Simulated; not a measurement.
# NiO2H3, r2SCAN: a self-consistent calculation at fixed positions

Program: an electronic-structure code (development build), plane waves with its own PAW datasets. The cell is a crystal's, with a point defect. It was generated, and needn't be a real material.

## Input

Lengths are in Å, energies in eV and positions fractional. Keys for the starting density, mixing and convergence are left out.

```yaml
crystal:
  lattice:
    - [3.34032, 0.059606, -0.032071]
    - [-1.61854, 2.976375, -0.022375]
    - [-0.047243, -0.065334, 4.845478]
  atoms:
    - { symbol: Ni, position: [0.996728, 0.994412, 0.007617] }
    - { symbol: O, position: [0.327607, 0.641698, 0.233346] }
    - { symbol: O, position: [0.678565, 0.364897, 0.797658] }
    - { symbol: H, position: [0.341687, 0.705458, 0.452416] }
    - { symbol: H, position: [0.686314, 0.359413, 0.544426] }
    - { symbol: H, position: [0.150854, 0.128408, 0.516501] }
kpoints:
  mp_grid: { grid: [6, 6, 4], shift: [0.0, 0.5, 0.5] }
magnetization:
  spin_polarized: false
scf:
  occupations: { method: methfessel_paxton, width: 0.0118 }
  lower_state_search: "off"
hamiltonian:
  pseudopotentials: { kind: paw }
  xc: r2scan
total_charge: 1
basis:
  ecutwfc: 500
```

## Result

- Free energy: -7029.6568 eV per cell, -1171.6095 eV per atom (its zero depends on the PAW datasets)
- Energy extrapolated to zero smearing: -7029.6568 eV per cell
- Valence electrons: 32
- k-points at the start of the run: 72
- Spin: not polarised

Electrons near each atom are the smooth valence density's integral over a sphere (radii in Å: Ni 1.38, O 0.95, H 0.66). The spheres may overlap, only waves up to 11 Å⁻¹ are summed, and the values aren't ionic charges.

| Atom | Electrons |
|---|---|
| Ni 1 | 16.80 |
| O 2 | 5.54 |
| O 3 | 5.44 |
| H 4 | 0.79 |
| H 5 | 0.58 |
| H 6 | 0.38 |

Long-wave Fourier components of the smooth valence density, as its integral over the cell times exp(-iG·r), in electrons:

| h k l | d, Å | Re | Im |
|---|---|---|---|
| 0 0 1 | 4.844 | 15.7 | -0.91 |
| 0 1 0 | 3.004 | 7.64 | 0.35 |
| 1 0 0 | 2.962 | 9.22 | -0.04 |
| 1 -1 0 | 2.876 | 9.77 | -0.29 |
| 0 1 -1 | 2.583 | 5.37 | 0.73 |
| 1 0 -1 | 2.561 | 18.7 | 1.58 |
| 0 1 1 | 2.524 | 17.3 | -0.47 |
| 1 0 1 | 2.495 | 4.87 | 0.89 |
| 1 -1 -1 | 2.477 | 4.62 | -0.31 |
| 1 -1 1 | 2.469 | 18.4 | -1.16 |
| 0 0 2 | 2.422 | 6.16 | 0.12 |
| 0 1 -2 | 1.910 | 11.9 | 1.40 |
| 1 0 -2 | 1.902 | 13.7 | 1.78 |
| 0 1 2 | 1.862 | 14.0 | -1.70 |

This state isn't known to be the ground state.
